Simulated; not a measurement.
# Sr2MnO4, r2SCAN: a self-consistent calculation at fixed positions

Program: an electronic-structure code (development build), plane waves with its own PAW datasets. The cell is strained, with displaced atoms. It was generated, and needn't be a real material.

## Input

Lengths are in Å, energies in eV and positions fractional. Keys for the starting density, mixing and convergence are left out.

```yaml
crystal:
  lattice:
    - [-0.011565, 3.706404, 1.7e-05]
    - [3.714299, -0.011565, -0.033408]
    - [1.906486, 1.847391, -6.136136]
  atoms:
    - { symbol: Sr, position: [0.355978, 0.346267, 0.271623] }
    - { symbol: Sr, position: [0.638181, 0.67405, 0.692881] }
    - { symbol: Mn, position: [0.005126, 0.984613, 0.993772] }
    - { symbol: O, position: [0.462572, 0.994486, 0.014743] }
    - { symbol: O, position: [0.984609, 0.490143, 0.000754] }
    - { symbol: O, position: [0.151805, 0.150246, 0.679153] }
    - { symbol: O, position: [0.820817, 0.857514, 0.328693] }
kpoints:
  mp_grid: { grid: [5, 5, 3], shift: [0.5, 0.0, 0.0] }
magnetization:
  spin_polarized: true
scf:
  occupations: { method: fermi_dirac }
hamiltonian:
  pseudopotentials: { kind: paw }
  xc: r2scan
basis:
  ecutwfc: 500
```

## Result

- Free energy: -13296.8704 eV per cell, -1899.5529 eV per atom (its zero depends on the PAW datasets)
- Energy extrapolated to zero smearing: -13296.8699 eV per cell
- Valence electrons: 59
- k-points at the start of the run: 38
- Spin: collinear
- Total spin moment of the cell: about 3.0 μB

Electrons near each atom are the smooth valence density's integral over a sphere (radii in Å: Sr 1.40, Mn 1.40, O 0.95). The spheres may overlap, only waves up to 11 Å⁻¹ are summed, and the values aren't ionic charges. The spin moments are the program's own, from other spheres that don't overlap.

| Atom | Electrons | Spin moment, μB |
|---|---|---|
| Sr 1 | 8.25 | 0.00 |
| Sr 2 | 8.23 | 0.00 |
| Mn 3 | 16.07 | 2.29 |
| O 4 | 5.87 | 0.09 |
| O 5 | 5.85 | 0.09 |
| O 6 | 5.71 | 0.03 |
| O 7 | 5.71 | 0.00 |

Long-wave Fourier components of the smooth valence density, as the integral over the cell of the density times exp(-iG·r), in electrons:

| h k l | d, Å | Re | Im |
|---|---|---|---|
| 0 0 1 | 6.119 | 15.6 | -0.37 |
| 0 1 1 | 3.572 | 7.43 | 0.34 |
| 1 0 1 | 3.547 | 9.89 | -0.72 |
| 1 0 0 | 3.547 | 9.17 | -0.74 |
| 0 1 0 | 3.536 | 11.3 | 1.18 |
| 0 0 2 | 3.059 | 5.57 | -1.64 |
| 0 1 2 | 2.771 | 8.01 | 2.63 |
| 1 0 2 | 2.743 | 8.52 | 2.12 |
| 1 0 -1 | 2.743 | 8.79 | -3.31 |
| 0 1 -1 | 2.722 | 8.89 | -0.57 |
| 1 -1 0 | 2.632 | 17.1 | -0.66 |
| 1 1 1 | 2.615 | 17.1 | 0.41 |
| 1 -1 -1 | 2.429 | -3.85 | -3.33 |
| 1 1 2 | 2.416 | -3.97 | 0.11 |

This state isn't known to be the ground state.
